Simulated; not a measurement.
# NH3, CAM-B3LYP: a self-consistent calculation at fixed positions

Program: an electronic-structure code (development build), plane waves with its own PAW datasets. The system is an isolated atom, molecule or cluster in a periodic box.

## Input

Lengths are in Å, energies in eV and positions fractional. Keys for the starting density, mixing and convergence are left out.

```yaml
crystal:
  lattice:
    - [11.805185, 0.0, 0.0]
    - [0.0, 11.703857, 0.0]
    - [0.0, 0.0, 12.133647]
  atoms:
    - { symbol: "N", position: [0.468787671, 0.483601119, 0.491895732] }
    - { symbol: H, position: [0.550837734, 0.453050973, 0.466557298] }
    - { symbol: H, position: [0.483766068, 0.521827224, 0.562996699] }
    - { symbol: H, position: [0.449162266, 0.546949027, 0.437003301] }
kpoints:
  mp_grid: { grid: [1, 1, 1], shift: [0, 0, 0] }
magnetization:
  spin_polarized: false
scf:
  occupations: { method: fixed }
hamiltonian:
  pseudopotentials: { kind: paw }
  xc: cam_b3lyp
basis:
  ecutwfc: 420
```

## Result

- Free energy: -433.8106 eV per cell, -108.4527 eV per atom (its zero depends on the PAW datasets)
- Valence electrons: 8
- k-points at the start of the run: 1
- Spin: not polarised

Electrons near each atom are the smooth valence density's integral over a sphere (radii in Å: N 1.02, H 0.66). The spheres may overlap, only waves up to 11 Å⁻¹ are summed, and the values aren't ionic charges.

| Atom | Electrons |
|---|---|
| N 1 | 5.40 |
| H 2 | 0.86 |
| H 3 | 1.02 |
| H 4 | 0.95 |

Long-wave Fourier components of the smooth valence density, as its integral over the cell times exp(-iG·r), in electrons:

| h k l | d, Å | Re | Im |
|---|---|---|---|
| 0 0 1 | 12.134 | -7.65 | -0.44 |
| 1 0 0 | 11.805 | -7.56 | -1.16 |
| 0 1 0 | 11.704 | -7.64 | -0.49 |
| 1 0 1 | 8.461 | 7.17 | 1.51 |
| 1 0 -1 | 8.461 | 7.29 | 0.71 |
| 0 1 1 | 8.424 | 7.28 | 0.90 |
| 0 1 -1 | 8.424 | 7.33 | 0.08 |
| 1 1 0 | 8.312 | 7.22 | 1.57 |
| 1 -1 0 | 8.312 | 7.24 | 0.66 |
| 1 1 1 | 6.857 | -6.81 | -1.92 |
| 1 1 -1 | 6.857 | -6.99 | -1.12 |
| 1 -1 1 | 6.857 | -6.90 | -0.96 |
| 1 -1 -1 | 6.857 | -6.96 | -0.26 |
| 0 0 2 | 6.067 | 6.68 | 0.80 |

This state isn't known to be the ground state.
